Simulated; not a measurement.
# Bi2O4ClGd, r2SCAN: a self-consistent calculation at fixed positions

Program: an electronic-structure code (development build), plane waves with its own PAW datasets. The cell is disordered. It was generated, and needn't be a real material.

## Input

Lengths are in Å, energies in eV and positions fractional. Keys for the starting density, mixing and convergence are left out.

```yaml
crystal:
  lattice:
    - [5.0745, -0.143978, -0.357796]
    - [0.027582, 5.149157, 0.137752]
    - [-0.013916, -0.026559, 5.866985]
  atoms:
    - { symbol: Bi, position: [0.283645, 0.811219, 0.487409] }
    - { symbol: Bi, position: [0.951235, 0.298754, 0.467599] }
    - { symbol: O, position: [0.992527, 0.018288, 0.83059] }
    - { symbol: O, position: [0.543271, 0.431892, 0.640319] }
    - { symbol: O, position: [0.714136, 0.852997, 0.006921] }
    - { symbol: O, position: [0.739037, 0.869276, 0.342327] }
    - { symbol: Cl, position: [0.908473, 0.52929, 0.875695] }
    - { symbol: Gd, position: [0.415398, 0.288107, 0.088135] }
kpoints:
  mp_grid: { grid: [4, 4, 3], shift: [0.0, 0.0, 0.0] }
magnetization:
  spin_polarized: false
scf:
  occupations: { method: tetrahedron }
hamiltonian:
  pseudopotentials: { kind: paw }
  xc: r2scan
basis:
  ecutwfc: 500
```

## Result

- Free energy: -37508.6664 eV per cell, -4688.5833 eV per atom (its zero depends on the PAW datasets)
- Valence electrons: 79
- k-points at the start of the run: 26
- Spin: not polarised

Electrons near each atom are the smooth valence density's integral over a sphere (radii in Å: Bi 1.40, O 0.95, Cl 1.28, Gd 1.40). The spheres may overlap, only waves up to 11 Å⁻¹ are summed, and the values aren't ionic charges.

| Atom | Electrons |
|---|---|
| Bi 1 | 12.63 |
| Bi 2 | 12.66 |
| O 3 | 5.36 |
| O 4 | 5.47 |
| O 5 | 5.31 |
| O 6 | 5.41 |
| Cl 7 | 6.19 |
| Gd 8 | 15.66 |

Long-wave Fourier components of the smooth valence density, as its integral over the cell times exp(-iG·r), in electrons:

| h k l | d, Å | Re | Im |
|---|---|---|---|
| 0 0 1 | 5.850 | -5.63 | -2.84 |
| 0 1 0 | 5.148 | -0.49 | -7.84 |
| 1 0 0 | 5.074 | -0.55 | 0.38 |
| 1 0 -1 | 3.978 | -6.86 | -3.20 |
| 0 1 1 | 3.905 | -2.78 | -10.2 |
| 0 1 -1 | 3.826 | 2.76 | -3.14 |
| 1 0 1 | 3.704 | -10.6 | 11.6 |
| 1 -1 0 | 3.657 | 5.80 | -0.75 |
| 1 1 0 | 3.573 | 1.73 | 0.97 |
| 1 -1 -1 | 3.198 | 15.0 | -9.45 |
| 1 1 -1 | 3.100 | -21.1 | 10.5 |
| 1 -1 1 | 3.012 | 20.8 | -9.59 |
| 1 1 1 | 3.001 | -7.53 | 28.5 |
| 0 0 2 | 2.925 | 18.7 | 1.47 |

This state isn't known to be the ground state.
